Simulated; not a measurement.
# Al2Ag2Te4, r2SCAN: a self-consistent calculation at fixed positions

Program: an electronic-structure code (development build), plane waves with its own PAW datasets. The cell is a slab in vacuum. It was generated, and needn't be a real material.

## Input

Lengths are in Å, energies in eV and positions fractional. Keys for the starting density, mixing and convergence are left out.

```yaml
crystal:
  lattice:
    - [7.436067, 0.0, 0.0]
    - [2.560703, 5.69657, 0.0]
    - [0.0, 0.0, 15.437712]
  atoms:
    - { symbol: Al, position: [0.153038, 0.462228, 0.115045] }
    - { symbol: Al, position: [0.768237, 0.129432, 0.199178] }
    - { symbol: Ag, position: [0.372428, 0.831787, 0.283571] }
    - { symbol: Ag, position: [0.544825, 0.734, 0.009297] }
    - { symbol: Te, position: [0.856371, 0.358349, 0.083857] }
    - { symbol: Te, position: [0.666571, 0.442338, 0.333862] }
    - { symbol: Te, position: [0.080342, 0.753292, 0.243458] }
    - { symbol: Te, position: [0.449178, 0.063989, 0.148817] }
kpoints:
  mp_grid: { grid: [3, 3, 1], shift: [0.5, 0.0, 0.0] }
magnetization:
  spin_polarized: false
scf:
  occupations: { method: fermi_dirac, width: 0.0515 }
  lower_state_search: "off"
hamiltonian:
  pseudopotentials: { kind: paw }
  xc: r2scan
basis:
  ecutwfc: 500
```

## Result

- Free energy: -44266.8698 eV per cell, -5533.3587 eV per atom (its zero depends on the PAW datasets)
- Energy extrapolated to zero smearing: -44266.8640 eV per cell
- Valence electrons: 108
- k-points at the start of the run: 5
- Spin: not polarised

Electrons near each atom are the smooth valence density's integral over a sphere (radii in Å: Al 1.40, Ag 1.40, Te 1.40). The spheres may overlap, only waves up to 11 Å⁻¹ are summed, and the values aren't ionic charges.

| Atom | Electrons |
|---|---|
| Al 1 | 1.94 |
| Al 2 | 2.02 |
| Ag 3 | 18.16 |
| Ag 4 | 17.88 |
| Te 5 | 14.24 |
| Te 6 | 14.10 |
| Te 7 | 14.24 |
| Te 8 | 14.18 |

Long-wave Fourier components of the smooth valence density, as its integral over the cell times exp(-iG·r), in electrons:

| h k l | d, Å | Re | Im |
|---|---|---|---|
| 0 0 1 | 15.438 | 33.1 | -73.5 |
| 0 0 2 | 7.719 | -18.9 | -13.5 |
| 1 0 0 | 6.782 | -26.6 | 5.06 |
| 1 0 1 | 6.210 | -14.4 | 19.0 |
| 1 0 -1 | 6.210 | -4.10 | -4.62 |
| 0 1 0 | 5.697 | -2.60 | 22.2 |
| 1 1 0 | 5.649 | 8.70 | -39.2 |
| 0 1 1 | 5.344 | 15.6 | 0.73 |
| 0 1 -1 | 5.344 | -11.2 | 6.36 |
| 1 1 1 | 5.305 | -30.8 | -28.9 |
| 1 1 -1 | 5.305 | 1.61 | -6.42 |
| 0 0 3 | 5.146 | 22.5 | 5.27 |
| 1 0 2 | 5.095 | -6.12 | 15.1 |
| 1 0 -2 | 5.095 | -5.19 | 26.2 |

This state isn't known to be the ground state.
